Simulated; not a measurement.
# Er3Ge2NiAl3, PBE: a self-consistent calculation at fixed positions

Program: an electronic-structure code (development build), plane waves with its own PAW datasets. The cell is strained, with displaced atoms. It was generated, and needn't be a real material.

## Input

Lengths are in Å, energies in eV and positions fractional. Keys for the starting density, mixing and convergence are left out.

```yaml
crystal:
  lattice:
    - [6.944168, 0.05053, -0.021328]
    - [-3.428324, 6.059616, -0.006932]
    - [-0.012941, -0.012329, 4.260725]
  atoms:
    - { symbol: Er, position: [0.015501, 0.41055, 0.500968] }
    - { symbol: Er, position: [0.369178, 0.00361, 0.477758] }
    - { symbol: Er, position: [0.594675, 0.581769, 0.562066] }
    - { symbol: Ge, position: [0.657304, 0.404265, 0.061474] }
    - { symbol: Ge, position: [0.325697, 0.668606, 0.031109] }
    - { symbol: Ni, position: [0.009411, 0.997687, 0.524671] }
    - { symbol: Al, position: [0.746954, 0.045253, 0.931064] }
    - { symbol: Al, position: [0.188677, 0.236898, 0.939825] }
    - { symbol: Al, position: [0.058884, 0.812386, 0.993583] }
kpoints:
  mp_grid: { grid: [3, 3, 4], shift: [0.5, 0.0, 0.0] }
magnetization:
  spin_polarized: false
scf:
  occupations: { method: fermi_dirac }
  lower_state_search: "off"
hamiltonian:
  pseudopotentials: { kind: paw }
  xc: pbe
basis:
  ecutwfc: 420
```

## Result

- Free energy: -52303.9849 eV per cell, -5811.5539 eV per atom (its zero depends on the PAW datasets)
- Energy extrapolated to zero smearing: -52303.1577 eV per cell
- Valence electrons: 121
- k-points at the start of the run: 19
- Spin: not polarised

Electrons near each atom are the smooth valence density's integral over a sphere (radii in Å: Er 1.40, Ge 1.40, Ni 1.38, Al 1.40). The spheres may overlap, only waves up to 11 Å⁻¹ are summed, and the values aren't ionic charges.

| Atom | Electrons |
|---|---|
| Er 1 | 20.08 |
| Er 2 | 20.15 |
| Er 3 | 20.19 |
| Ge 4 | 13.10 |
| Ge 5 | 13.12 |
| Ni 6 | 17.79 |
| Al 7 | 1.95 |
| Al 8 | 2.25 |
| Al 9 | 2.24 |

Long-wave Fourier components of the smooth valence density, as its integral over the cell times exp(-iG·r), in electrons:

| h k l | d, Å | Re | Im |
|---|---|---|---|
| 0 1 0 | 6.084 | -10.9 | 2.11 |
| 1 0 0 | 6.069 | -3.34 | -7.54 |
| 1 -1 0 | 5.994 | 2.00 | -7.03 |
| 0 0 1 | 4.261 | -40.7 | 1.35 |
| 1 1 0 | 3.525 | 16.9 | -36.2 |
| 1 0 -1 | 3.501 | -12.9 | 2.22 |
| 0 1 -1 | 3.499 | -12.8 | 5.32 |
| 0 1 1 | 3.481 | -18.9 | 4.01 |
| 1 -2 0 | 3.481 | 10.4 | -24.4 |
| 1 -1 -1 | 3.477 | -7.57 | -7.85 |
| 1 0 1 | 3.474 | -19.7 | 6.51 |
| 2 -1 0 | 3.472 | 7.83 | 39.7 |
| 1 -1 1 | 3.469 | -15.0 | 14.4 |
| 0 2 0 | 3.042 | 40.2 | 1.21 |

This state isn't known to be the ground state.
